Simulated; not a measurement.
# FeNb2S4, LDA with spin-orbit coupling: a self-consistent calculation at fixed positions

Program: an electronic-structure code (development build), plane waves with its own PAW datasets. The cell is a known structure type with other elements put in, at an estimated volume. It was generated, and needn't be a real material.

## Input

Lengths are in Å, energies in eV and positions fractional. Keys for the starting density, mixing and convergence are left out.

```yaml
crystal:
  lattice:
    - [0.0, 3.45693302, 0.0]
    - [5.98752505, 0.0, 0.0]
    - [-2.98327175, 1.72846651, -6.00863718]
  atoms:
    - { symbol: Fe, position: [0.0, 0.0, 0.0], spin: 4, spin_axis: [0.0, 1.0, 0.0] }
    - { symbol: Nb, position: [0.25, 0.75, 0.5], spin: 1, spin_axis: [0.0, 1.0, 0.0] }
    - { symbol: Nb, position: [0.75, 0.25, 0.5], spin: 1, spin_axis: [0.0, 1.0, 0.0] }
    - { symbol: S, position: [0.375, 0.95833, 0.25] }
    - { symbol: S, position: [0.625, 0.04167, 0.75] }
    - { symbol: S, position: [0.875, 0.45833, 0.25] }
    - { symbol: S, position: [0.125, 0.54167, 0.75] }
kpoints:
  mp_grid: { grid: [5, 4, 3], shift: [0.0, 0.5, 0.0] }
magnetization:
  noncollinear: true
  spin_orbit: true
scf:
  occupations: { method: cold, width: 0.2295 }
hamiltonian:
  pseudopotentials: { kind: paw_fr }
  xc: lda
basis:
  ecutwfc: 420
```

## Result

- Free energy: -16791.4471 eV per cell, -2398.7782 eV per atom (its zero depends on the PAW datasets)
- Energy extrapolated to zero smearing: -16791.4425 eV per cell
- Valence electrons: 66
- k-points at the start of the run: 30
- Spin: spinor wavefunctions
- Total spin moment of the cell: about (1.2, 0.0, 2.1) μB

Electrons near each atom are the smooth valence density's integral over a sphere (radii in Å: Fe 1.40, Nb 1.40, S 1.32). The spheres may overlap, only waves up to 11 Å⁻¹ are summed, and the values aren't ionic charges. The spin moments are the program's own, under a smooth weight round each atom that overlaps its neighbours', so an atom can show some of a neighbour's spin and they needn't add up to the total.

| Atom | Electrons | Spin moment (x, y, z), μB |
|---|---|---|
| Fe 1 | 15.48 | 1.18, -0.01, 2.10 |
| Nb 2 | 11.45 | -0.04, 0.00, -0.07 |
| Nb 3 | 11.45 | -0.04, 0.00, -0.07 |
| S 4 | 5.51 | 0.02, 0.00, 0.04 |
| S 5 | 5.51 | 0.02, 0.00, 0.04 |
| S 6 | 5.44 | 0.01, 0.00, 0.03 |
| S 7 | 5.44 | 0.01, 0.00, 0.03 |

Long-wave Fourier components of the smooth valence density, as the integral over the cell of the density times exp(-iG·r), in electrons:

| h k l | d, Å | Re | Im |
|---|---|---|---|
| 0 0 1 | 6.009 | -6.99 | 0.00 |
| 0 1 0 | 5.363 | 14.1 | 0.00 |
| 0 1 -1 | 5.355 | 14.1 | 0.00 |
| 0 1 1 | 3.332 | 12.0 | 0.00 |
| 0 1 -2 | 3.327 | 12.0 | 0.00 |
| 1 0 0 | 3.322 | 12.0 | 0.00 |
| 1 0 1 | 3.322 | 12.0 | 0.00 |
| 0 0 2 | 3.004 | 14.4 | 0.00 |
| 1 1 0 | 2.994 | 19.7 | 0.00 |
| 1 -1 1 | 2.994 | 19.7 | 0.00 |
| 0 2 -1 | 2.994 | 19.7 | 0.00 |
| 0 2 0 | 2.681 | 6.13 | 0.00 |
| 1 1 1 | 2.680 | -8.31 | 0.00 |
| 1 -1 0 | 2.680 | -8.30 | 0.00 |

This state isn't known to be the ground state.
